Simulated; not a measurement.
# GaSiBa2Ge2H2, PBE: a self-consistent calculation at fixed positions

Program: an electronic-structure code (development build), plane waves with its own PAW datasets. The cell is a crystal's, with a point defect. It was generated, and needn't be a real material.

## Input

Lengths are in Å, energies in eV and positions fractional. Keys for the starting density, mixing and convergence are left out.

```yaml
crystal:
  lattice:
    - [2.240178, 3.881718, -5.530207]
    - [-2.239827, 3.852526, -0.02085]
    - [2.15941, 3.777109, 5.421427]
  atoms:
    - { symbol: Ga, position: [0.05699, 0.704113, 0.597944] }
    - { symbol: Si, position: [0.555715, 0.668439, 0.108225] }
    - { symbol: Ba, position: [0.009951, 0.008532, 0.003108] }
    - { symbol: Ba, position: [0.510099, 0.008318, 0.491212] }
    - { symbol: Ge, position: [0.44313, 0.330458, 0.870173] }
    - { symbol: Ge, position: [0.919902, 0.387437, 0.377216] }
    - { symbol: H, position: [0.412096, 0.667544, 0.287413] }
    - { symbol: H, position: [0.880343, 0.650761, 0.772241] }
kpoints:
  mp_grid: { grid: [3, 5, 3], shift: [0.0, 0.0, 0.5] }
magnetization:
  spin_polarized: false
scf:
  occupations: { method: fermi_dirac }
  lower_state_search: "off"
hamiltonian:
  pseudopotentials: { kind: paw }
  xc: pbe
basis:
  ecutwfc: 420
```

## Result

- Free energy: -24942.4385 eV per cell, -3117.8048 eV per atom (its zero depends on the PAW datasets)
- Energy extrapolated to zero smearing: -24942.3941 eV per cell
- Valence electrons: 67
- k-points at the start of the run: 23
- Spin: not polarised

Electrons near each atom are the smooth valence density's integral over a sphere (radii in Å: Ga 1.40, Si 1.40, Ba 1.40, Ge 1.40, H 0.66). The spheres may overlap, only waves up to 11 Å⁻¹ are summed, and the values aren't ionic charges.

| Atom | Electrons |
|---|---|
| Ga 1 | 11.98 |
| Si 2 | 3.18 |
| Ba 3 | 7.34 |
| Ba 4 | 7.36 |
| Ge 5 | 12.82 |
| Ge 6 | 12.91 |
| H 7 | 0.66 |
| H 8 | 0.64 |

Long-wave Fourier components of the smooth valence density, as its integral over the cell times exp(-iG·r), in electrons:

| h k l | d, Å | Re | Im |
|---|---|---|---|
| 1 0 0 | 6.340 | 7.36 | -1.20 |
| 0 0 1 | 6.206 | -7.76 | 4.77 |
| 1 0 -1 | 5.475 | -21.5 | 2.62 |
| 1 1 0 | 4.141 | -1.39 | 8.83 |
| 0 1 1 | 4.114 | 1.45 | -8.02 |
| 0 1 0 | 3.861 | -8.51 | -4.53 |
| 1 1 1 | 3.840 | -9.61 | 6.87 |
| 1 0 1 | 3.826 | -5.06 | -9.66 |
| 2 0 -1 | 3.324 | -7.85 | -1.88 |
| 1 0 -2 | 3.265 | 7.59 | 7.64 |
| 2 1 0 | 3.173 | 13.6 | -11.8 |
| 2 0 0 | 3.170 | 28.7 | 8.53 |
| 1 -1 -1 | 3.160 | 12.5 | -8.39 |
| 1 1 -1 | 3.150 | 30.4 | 1.59 |

This state isn't known to be the ground state.
